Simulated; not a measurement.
# Ni2Hf4, a composed functional: a self-consistent calculation at fixed positions

Program: an electronic-structure code (development build), plane waves with its own PAW datasets. The cell is a slab in vacuum. It was generated, and needn't be a real material.

## Input

Lengths are in Å, energies in eV and positions fractional. Keys for the starting density, mixing and convergence are left out.

```yaml
crystal:
  lattice:
    - [6.605396, 0.0, 0.0]
    - [0.267862, 6.354046, 0.0]
    - [0.0, 0.0, 18.45786881]
  atoms:
    - { symbol: Ni, position: [0.139743, 0.873118, 0.53539984] }
    - { symbol: Ni, position: [0.62995, 0.380509, 0.5394918] }
    - { symbol: Hf, position: [0.300476, 0.542267, 0.46755734] }
    - { symbol: Hf, position: [0.467327, 0.020822, 0.46374222] }
    - { symbol: Hf, position: [0.963008, 0.237152, 0.47008031] }
    - { symbol: Hf, position: [0.775659, 0.720918, 0.4605082] }
kpoints:
  mp_grid: { grid: [3, 3, 1], shift: [0.5, 0.5, 0.0] }
magnetization:
  spin_polarized: false
scf:
  occupations: { method: cold, width: 0.0632 }
  lower_state_search: "off"
hamiltonian:
  pseudopotentials: { kind: paw }
  xc: { exchange: slater, correlation: pbe }
efield:
  axis: 3
  dipole_correction: true
basis:
  ecutwfc: 420
```

## Result

- Free energy: -73041.5314 eV per cell, -12173.5886 eV per atom (its zero depends on the PAW datasets)
- Energy extrapolated to zero smearing: -73041.5295 eV per cell
- Valence electrons: 140
- k-points at the start of the run: 5
- Spin: not polarised

Electrons near each atom are the smooth valence density's integral over a sphere (radii in Å: Ni 1.38, Hf 1.40). The spheres may overlap, only waves up to 11 Å⁻¹ are summed, and the values aren't ionic charges.

| Atom | Electrons |
|---|---|
| Ni 1 | 17.31 |
| Ni 2 | 17.31 |
| Hf 3 | 23.75 |
| Hf 4 | 23.78 |
| Hf 5 | 23.70 |
| Hf 6 | 23.77 |

Long-wave Fourier components of the smooth valence density, as its integral over the cell times exp(-iG·r), in electrons:

| h k l | d, Å | Re | Im |
|---|---|---|---|
| 0 0 1 | 18.458 | -135 | -13.7 |
| 0 0 2 | 9.229 | 120 | 25.6 |
| 1 0 0 | 6.599 | -4.54 | 0.84 |
| 0 1 0 | 6.354 | -2.27 | 3.39 |
| 1 0 1 | 6.214 | 5.12 | 0.46 |
| 1 0 -1 | 6.214 | 3.23 | -1.57 |
| 0 0 3 | 6.153 | -99.2 | -34.3 |
| 0 1 1 | 6.008 | 4.15 | -3.47 |
| 0 1 -1 | 6.008 | 0.24 | -2.68 |
| 1 0 2 | 5.368 | -4.88 | -2.12 |
| 1 0 -2 | 5.368 | -1.42 | 1.63 |
| 0 1 2 | 5.234 | -5.54 | 2.88 |
| 0 1 -2 | 5.234 | 1.58 | 1.49 |
| 1 1 0 | 4.677 | 7.00 | -6.92 |

This state isn't known to be the ground state.
